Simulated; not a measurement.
# SmS2, RPBE with spin-orbit coupling: a self-consistent calculation at fixed positions

Program: an electronic-structure code (development build), plane waves with its own PAW datasets. The cell is a known structure type with other elements put in, at an estimated volume. It was generated, and needn't be a real material.

## Input

Lengths are in Å, energies in eV and positions fractional. Keys for the starting density, mixing and convergence are left out.

```yaml
crystal:
  lattice:
    - [0.0, 3.193448, 3.193448]
    - [3.193448, 0.0, 3.193448]
    - [3.193448, 3.193448, 0.0]
  atoms:
    - { symbol: Sm, position: [0.0, 0.0, 0.0], spin: 5, spin_axis: [0.70711, 0.70711, 0.0] }
    - { symbol: S, position: [0.25, 0.25, 0.25] }
    - { symbol: S, position: [0.75, 0.75, 0.75] }
kpoints:
  mp_grid: { grid: [5, 5, 5], shift: [0.0, 0.0, 0.0] }
magnetization:
  noncollinear: true
  spin_orbit: true
scf:
  occupations: { method: fermi_dirac }
hamiltonian:
  pseudopotentials: { kind: paw_fr }
  xc: rpbe
basis:
  ecutwfc: 420
```

## Result

- Free energy: -10078.3333 eV per cell, -3359.4444 eV per atom (its zero depends on the PAW datasets)
- Energy extrapolated to zero smearing: -10078.2375 eV per cell
- Valence electrons: 28
- k-points at the start of the run: 27
- Spin: spinor wavefunctions
- Total spin moment of the cell: about (3.2, 3.2, 0.0) μB

Electrons near each atom are the smooth valence density's integral over a sphere (radii in Å: Sm 1.40, S 1.32). The spheres may overlap, only waves up to 11 Å⁻¹ are summed, and the values aren't ionic charges. The spin moments are the program's own, under a smooth weight round each atom that overlaps its neighbours', so an atom can show some of a neighbour's spin and they needn't add up to the total.

| Atom | Electrons | Spin moment (x, y, z), μB |
|---|---|---|
| Sm 1 | 13.78 | 3.40, 3.40, 0.00 |
| S 2 | 5.35 | -0.16, -0.16, 0.00 |
| S 3 | 5.35 | -0.16, -0.16, 0.00 |

Long-wave Fourier components of the smooth valence density, as its integral over the cell times exp(-iG·r), in electrons:

| h k l | d, Å | Re | Im |
|---|---|---|---|
| 0 0 1 | 3.688 | 10.3 | 0.00 |
| 0 1 0 | 3.688 | 10.3 | 0.00 |
| 1 0 0 | 3.688 | 10.3 | 0.00 |
| 1 1 1 | 3.688 | 10.3 | 0.00 |
| 0 1 1 | 3.193 | 3.29 | 0.00 |
| 1 0 1 | 3.193 | 3.29 | 0.00 |
| 1 1 0 | 3.193 | 3.29 | 0.00 |
| 0 1 -1 | 2.258 | 8.85 | 0.00 |
| 1 0 -1 | 2.258 | 8.85 | 0.00 |
| 1 1 2 | 2.258 | 8.84 | 0.00 |
| 1 2 1 | 2.258 | 8.85 | 0.00 |
| 1 -1 0 | 2.258 | 8.85 | 0.00 |
| 2 1 1 | 2.258 | 8.85 | 0.00 |
| 0 1 2 | 1.926 | 4.71 | 0.00 |

This state isn't known to be the ground state. An open f shell has many self-consistent states, and a run often ends in a higher one.
